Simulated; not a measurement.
# S2NiSc, a composed functional: a self-consistent calculation at fixed positions

Program: an electronic-structure code (development build), plane waves with its own PAW datasets. The cell is a known structure type with other elements put in, then strained and with its atoms displaced. It was generated, and needn't be a real material.

## Input

Lengths are in Å, energies in eV and positions fractional. Keys for the starting density, mixing and convergence are left out.

```yaml
crystal:
  lattice:
    - [1.815395, 3.15855, 0.0429]
    - [-1.835555, 3.170189, 0.007351]
    - [0.058066, 0.047389, 5.921716]
  atoms:
    - { symbol: S, position: [0.338128, 0.333908, 0.779422] }
    - { symbol: S, position: [0.666819, 0.668476, 0.248722] }
    - { symbol: Ni, position: [0.337388, 0.33489, 0.413905] }
    - { symbol: Sc, position: [0.003059, 0.007785, 0.995039] }
kpoints:
  mp_grid: { grid: [6, 6, 3], shift: [0.0, 0.0, 0.5] }
magnetization:
  spin_polarized: false
scf:
  occupations: { method: gaussian, width: 0.0251 }
  lower_state_search: "off"
hamiltonian:
  pseudopotentials: { kind: paw }
  xc: { exchange: { rpw86: 0.66, slater: 0.34 }, correlation: pbe }
basis:
  ecutwfc: 420
```

## Result

- Free energy: -9744.6116 eV per cell, -2436.1529 eV per atom (its zero depends on the PAW datasets)
- Energy extrapolated to zero smearing: -9744.6099 eV per cell
- Valence electrons: 41
- k-points at the start of the run: 56
- Spin: not polarised

Electrons near each atom are the smooth valence density's integral over a sphere (radii in Å: S 1.32, Ni 1.38, Sc 1.40). The spheres may overlap, only waves up to 11 Å⁻¹ are summed, and the values aren't ionic charges.

| Atom | Electrons |
|---|---|
| S 1 | 5.59 |
| S 2 | 5.55 |
| Ni 3 | 17.76 |
| Sc 4 | 9.82 |

Long-wave Fourier components of the smooth valence density, as its integral over the cell times exp(-iG·r), in electrons:

| h k l | d, Å | Re | Im |
|---|---|---|---|
| 0 0 1 | 5.920 | -4.08 | -8.25 |
| 0 1 0 | 3.171 | -3.37 | -12.3 |
| 1 1 0 | 3.164 | -2.79 | 11.9 |
| 1 0 0 | 3.153 | -3.63 | -11.9 |
| 0 0 2 | 2.960 | 7.64 | 13.2 |
| 1 0 1 | 2.812 | 9.78 | 12.8 |
| 1 1 1 | 2.809 | 13.0 | -6.53 |
| 0 1 -1 | 2.806 | 13.2 | 5.43 |
| 0 1 1 | 2.785 | 9.48 | 12.6 |
| 1 1 -1 | 2.772 | 8.82 | -13.3 |
| 1 0 -1 | 2.755 | 13.3 | 5.42 |
| 1 0 2 | 2.186 | 12.0 | -9.77 |
| 1 1 2 | 2.179 | -6.02 | -0.17 |
| 0 1 -2 | 2.174 | -6.02 | 0.13 |

This state isn't known to be the ground state.
